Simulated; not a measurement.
# Zn4P4Yb2, PBE: a self-consistent calculation at fixed positions

Program: an electronic-structure code (development build), plane waves with its own PAW datasets. The cell matches entry 8103564 of the Crystallography Open Database, at 0.968 times its volume per atom.

## Input

Lengths are in Å, energies in eV and positions fractional. Keys for the starting density, mixing and convergence are left out.

```yaml
crystal:
  lattice:
    - [1.99564952, 3.45656388, 0.0]
    - [-1.99564952, 3.45656388, 6.67095928]
    - [3.99129903, 0.0, 6.67095928]
  atoms:
    - { symbol: Zn, position: [0.183, 0.4837, 0.1503] }
    - { symbol: Zn, position: [0.683, 0.9837, 0.6503] }
    - { symbol: Zn, position: [0.317, 0.0163, 0.3497] }
    - { symbol: Zn, position: [0.817, 0.5163, 0.8497] }
    - { symbol: P, position: [0.37055, 0.29615, 0.96275] }
    - { symbol: P, position: [0.87055, 0.79615, 0.46275] }
    - { symbol: P, position: [0.12945, 0.20385, 0.53725] }
    - { symbol: P, position: [0.62945, 0.70385, 0.03725] }
    - { symbol: Yb, position: [0.0, 0.0, 0.0] }
    - { symbol: Yb, position: [0.5, 0.5, 0.5] }
kpoints:
  mp_grid: { grid: [5, 3, 3], shift: [0.0, 0.0, 0.0] }
magnetization:
  spin_polarized: true
scf:
  occupations: { method: fermi_dirac }
hamiltonian:
  pseudopotentials: { kind: paw }
  xc: pbe
basis:
  ecutwfc: 420
```

## Result

- Free energy: -43896.0336 eV per cell, -4389.6034 eV per atom (its zero depends on the PAW datasets)
- Energy extrapolated to zero smearing: -43895.9565 eV per cell
- Valence electrons: 116
- k-points at the start of the run: 23
- Spin: collinear, with every site's spin moment under 0.01 μB

Electrons near each atom are the smooth valence density's integral over a sphere (radii in Å: Zn 1.40, P 1.39, Yb 1.40). The spheres may overlap, only waves up to 11 Å⁻¹ are summed, and the values aren't ionic charges.

| Atom | Electrons |
|---|---|
| Zn 1 | 11.43 |
| Zn 2 | 11.43 |
| Zn 3 | 11.43 |
| Zn 4 | 11.43 |
| P 5 | 4.73 |
| P 6 | 4.73 |
| P 7 | 4.73 |
| P 8 | 4.73 |
| Yb 9 | 22.08 |
| Yb 10 | 22.08 |

Long-wave Fourier components of the smooth valence density, as its integral over the cell times exp(-iG·r), in electrons:

| h k l | d, Å | Re | Im |
|---|---|---|---|
| 0 1 1 | 6.671 | 13.5 | 0.00 |
| 0 1 -1 | 3.457 | 12.6 | 0.00 |
| 1 0 1 | 3.457 | 12.7 | 0.00 |
| 1 1 0 | 3.457 | 12.7 | 0.00 |
| 0 2 2 | 3.336 | 21.9 | 0.00 |
| 0 2 0 | 3.069 | 60.3 | 0.00 |
| 0 0 2 | 3.069 | 29.5 | 0.00 |
| 1 -1 0 | 3.069 | 29.5 | 0.00 |
| 1 2 1 | 3.069 | 29.5 | 0.00 |
| 1 0 -1 | 3.069 | 60.3 | 0.00 |
| 1 1 2 | 3.069 | 60.3 | 0.00 |
| 0 3 1 | 2.400 | 6.90 | 0.00 |
| 0 1 3 | 2.400 | 56.7 | 0.00 |
| 1 -2 -1 | 2.400 | 56.7 | 0.00 |

This state isn't known to be the ground state.
